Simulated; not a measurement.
# Rh, r2SCAN +U with spin-orbit coupling: a self-consistent calculation at fixed positions

Program: an electronic-structure code (development build), plane waves with its own PAW datasets. The cell is a known structure type with other elements put in, at an estimated volume. It was generated, and needn't be a real material.

## Input

Lengths are in Å, energies in eV and positions fractional. Keys for the starting density, mixing and convergence are left out.

```yaml
crystal:
  lattice:
    - [-1.740987, 1.740987, 1.740987]
    - [1.740987, -1.740987, 1.740987]
    - [1.740987, 1.740987, -1.740987]
  atoms:
    - { symbol: Rh, position: [0.0, 0.0, 0.0], spin: 1, spin_axis: [0.33239, -0.85104, -0.4065] }
kpoints:
  mp_grid: { grid: [7, 7, 7], shift: [0.5, 0.5, 0.5] }
magnetization:
  noncollinear: true
  spin_orbit: true
scf:
  occupations: { method: gaussian, width: 0.0462 }
hamiltonian:
  pseudopotentials: { kind: paw_fr }
  xc: r2scan
  hubbard:
    projectors: all-electron-ortho-atomic
    sites: [{ species: Rh, l: d, u_eff: 2.22 }]
basis:
  ecutwfc: 500
```

## Result

- Free energy: -6406.1414 eV per cell, -6406.1414 eV per atom (its zero depends on the PAW datasets)
- Energy extrapolated to zero smearing: -6406.1411 eV per cell
- Valence electrons: 17
- k-points at the start of the run: 172
- Spin: spinor wavefunctions
- Total spin moment of the cell: about (0.6, -1.4, -0.7) μB

Electrons near each atom are the smooth valence density's integral over a sphere (radii in Å: Rh 1.40). The spheres may overlap, only waves up to 11 Å⁻¹ are summed, and the values aren't ionic charges. The spin moments are the program's own, under a smooth weight round each atom that overlaps its neighbours', so an atom can show some of a neighbour's spin and they needn't add up to the total.

| Atom | Electrons | Spin moment (x, y, z), μB |
|---|---|---|
| Rh 1 | 15.74 | 0.48, -1.23, -0.59 |

Eigenvalues of the Hubbard occupation matrices (spin and orbital together):

- Rh 1 4d: 0.13 0.26 0.91 0.94 0.94 0.97 0.98 0.98 0.99 0.99

Long-wave Fourier components of the smooth valence density, as its integral over the cell times exp(-iG·r), in electrons:

| h k l | d, Å | Re | Im |
|---|---|---|---|
| 0 0 1 | 2.462 | 8.81 | 0.00 |
| 0 1 0 | 2.462 | 8.81 | 0.00 |
| 0 1 -1 | 2.462 | 8.80 | 0.00 |
| 1 0 0 | 2.462 | 8.80 | 0.00 |
| 1 0 -1 | 2.462 | 8.81 | 0.00 |
| 1 -1 0 | 2.462 | 8.80 | 0.00 |
| 1 1 -1 | 1.741 | 5.27 | 0.00 |
| 1 -1 1 | 1.741 | 5.15 | 0.00 |
| 1 -1 -1 | 1.741 | 5.27 | 0.00 |
| 0 1 1 | 1.421 | 3.28 | 0.00 |
| 0 1 -2 | 1.421 | 3.34 | 0.00 |
| 0 2 -1 | 1.421 | 3.44 | 0.00 |
| 1 0 1 | 1.421 | 3.34 | 0.00 |
| 1 0 -2 | 1.421 | 3.44 | 0.00 |

This state isn't known to be the ground state.
